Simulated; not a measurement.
# H4Mg2OClNa3, r2SCAN: a self-consistent calculation at fixed positions

Program: an electronic-structure code (development build), plane waves with its own PAW datasets. The cell is a stack of two films. It was generated, and needn't be a real material.

## Input

Lengths are in Å, energies in eV and positions fractional. Keys for the starting density, mixing and convergence are left out.

```yaml
crystal:
  lattice:
    - [4.601762, -0.177148, 0.078033]
    - [-0.147738, 3.800492, -0.042284]
    - [0.160076, -0.104008, 9.555328]
  atoms:
    - { symbol: H, position: [0.27199, 0.282725, 0.228243] }
    - { symbol: H, position: [0.760115, 0.788823, 0.163217] }
    - { symbol: H, position: [0.638374, 0.295988, 0.380604] }
    - { symbol: H, position: [0.152778, 0.769061, 0.020063] }
    - { symbol: Mg, position: [0.968792, 0.300615, 0.093992] }
    - { symbol: Mg, position: [0.447326, 0.793327, 0.296381] }
    - { symbol: O, position: [0.697812, 0.376497, 0.55354] }
    - { symbol: Cl, position: [0.219174, 0.89102, 0.841949] }
    - { symbol: Na, position: [0.215941, 0.357747, 0.546194] }
    - { symbol: Na, position: [0.718634, 0.887409, 0.542361] }
    - { symbol: Na, position: [0.721815, 0.394411, 0.832398] }
kpoints:
  mp_grid: { grid: [4, 5, 2], shift: [0.5, 0.5, 0.5] }
magnetization:
  spin_polarized: false
scf:
  occupations: { method: gaussian, width: 0.0333 }
  lower_state_search: "off"
hamiltonian:
  pseudopotentials: { kind: paw }
  xc: r2scan
total_charge: 1
basis:
  ecutwfc: 500
```

## Result

- Free energy: -10037.4065 eV per cell, -912.4915 eV per atom (its zero depends on the PAW datasets)
- Energy extrapolated to zero smearing: -10037.4058 eV per cell
- Valence electrons: 63
- k-points at the start of the run: 20
- Spin: not polarised

Electrons near each atom are the smooth valence density's integral over a sphere (radii in Å: H 0.66, Mg 1.40, O 0.95, Cl 1.28, Na 1.40). The spheres may overlap, only waves up to 11 Å⁻¹ are summed, and the values aren't ionic charges.

| Atom | Electrons |
|---|---|
| H 1 | 0.63 |
| H 2 | 0.63 |
| H 3 | 0.54 |
| H 4 | 0.59 |
| Mg 5 | 8.71 |
| Mg 6 | 8.74 |
| O 7 | 5.62 |
| Cl 8 | 6.18 |
| Na 9 | 8.35 |
| Na 10 | 9.13 |
| Na 11 | 8.16 |

Long-wave Fourier components of the smooth valence density, as its integral over the cell times exp(-iG·r), in electrons:

| h k l | d, Å | Re | Im |
|---|---|---|---|
| 0 0 1 | 9.550 | -8.27 | 2.68 |
| 0 0 2 | 4.775 | 6.97 | -3.84 |
| 1 0 0 | 4.590 | -1.89 | 6.50 |
| 1 0 1 | 4.190 | 5.87 | -0.61 |
| 1 0 -1 | 4.085 | 16.1 | -5.31 |
| 0 1 0 | 3.791 | -5.41 | -6.03 |
| 0 1 -1 | 3.548 | -6.13 | 1.00 |
| 0 1 1 | 3.500 | 4.78 | -6.23 |
| 1 0 2 | 3.364 | 11.0 | -6.23 |
| 1 0 -2 | 3.256 | 5.40 | 14.8 |
| 0 0 3 | 3.183 | -18.3 | 12.1 |
| 1 -1 0 | 3.040 | -6.08 | 9.06 |
| 0 1 -2 | 2.999 | 7.16 | -11.6 |
| 0 1 2 | 2.941 | -12.0 | -6.44 |

This state isn't known to be the ground state.
